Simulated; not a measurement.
# ZnC5N5Pt, PBE: a self-consistent calculation at fixed positions

Program: an electronic-structure code (development build), plane waves with its own PAW datasets. The system is an isolated atom, molecule or cluster in a periodic box.

## Input

Lengths are in Å, energies in eV and positions fractional. Keys for the starting density, mixing and convergence are left out.

```yaml
crystal:
  lattice:
    - [13.051451, 0.0, 0.0]
    - [0.0, 13.812873, 0.0]
    - [0.0, 0.0, 12.507457]
  atoms:
    - { symbol: Zn, position: [0.312562973, 0.704666778, 0.397150586] }
    - { symbol: C, position: [0.445503943, 0.525905259, 0.460602092] }
    - { symbol: "N", position: [0.39413534, 0.584801964, 0.440011072] }
    - { symbol: C, position: [0.46161532, 0.338414901, 0.377426932] }
    - { symbol: "N", position: [0.426672531, 0.295333222, 0.326157445] }
    - { symbol: C, position: [0.631771045, 0.452614337, 0.397279096] }
    - { symbol: "N", position: [0.687437027, 0.477845117, 0.345621195] }
    - { symbol: C, position: [0.420042411, 0.365387557, 0.593752619] }
    - { symbol: "N", position: [0.363565685, 0.339915923, 0.648256412] }
    - { symbol: C, position: [0.581648402, 0.479276762, 0.615024082] }
    - { symbol: "N", position: [0.622624345, 0.524203853, 0.673842555] }
    - { symbol: Pt, position: [0.523650188, 0.40658764, 0.498696251] }
kpoints:
  mp_grid: { grid: [1, 1, 1], shift: [0.0, 0.0, 0.0] }
magnetization:
  spin_polarized: true
scf:
  occupations: { method: gaussian, width: 0.0193 }
hamiltonian:
  pseudopotentials: { kind: paw }
  xc: pbe
basis:
  ecutwfc: 420
```

## Result

- Free energy: -19000.3945 eV per cell, -1583.3662 eV per atom (its zero depends on the PAW datasets)
- Energy extrapolated to zero smearing: -19000.3945 eV per cell
- Valence electrons: 75
- k-points at the start of the run: 1
- Spin: collinear
- Total spin moment of the cell: about -1.0 μB

Electrons near each atom are the smooth valence density's integral over a sphere (radii in Å: Zn 1.40, C 1.06, N 1.02, Pt 1.40). The spheres may overlap, only waves up to 11 Å⁻¹ are summed, and the values aren't ionic charges. The spin moments are the program's own, from other spheres that don't overlap.

| Atom | Electrons | Spin moment, μB |
|---|---|---|
| Zn 1 | 10.78 | -0.17 |
| C 2 | 4.88 | 0.00 |
| N 3 | 5.53 | -0.04 |
| C 4 | 5.52 | 0.00 |
| N 5 | 5.74 | 0.00 |
| C 6 | 5.27 | 0.00 |
| N 7 | 5.59 | 0.00 |
| C 8 | 5.25 | 0.00 |
| N 9 | 5.50 | 0.00 |
| C 10 | 5.04 | 0.00 |
| N 11 | 5.39 | 0.00 |
| Pt 12 | 17.84 | -0.01 |

Long-wave Fourier components of the smooth valence density, as its integral over the cell times exp(-iG·r), in electrons:

| h k l | d, Å | Re | Im |
|---|---|---|---|
| 0 1 0 | 13.813 | -51.9 | -12.6 |
| 1 0 0 | 13.052 | -55.2 | -8.09 |
| 0 0 1 | 12.508 | -56.7 | -10.1 |
| 1 1 0 | 9.486 | 46.2 | 12.4 |
| 1 -1 0 | 9.486 | 33.4 | -19.7 |
| 0 1 1 | 9.271 | 44.2 | 11.3 |
| 0 1 -1 | 9.271 | 35.9 | 5.57 |
| 1 0 1 | 9.030 | 38.1 | 12.0 |
| 1 0 -1 | 9.030 | 47.8 | 2.54 |
| 1 1 1 | 7.558 | -38.4 | -19.8 |
| 1 1 -1 | 7.558 | -39.3 | -1.85 |
| 1 -1 1 | 7.558 | -24.7 | 20.9 |
| 1 -1 -1 | 7.558 | -25.2 | 4.59 |
| 0 2 0 | 6.906 | 10.3 | 20.1 |

This state isn't known to be the ground state.
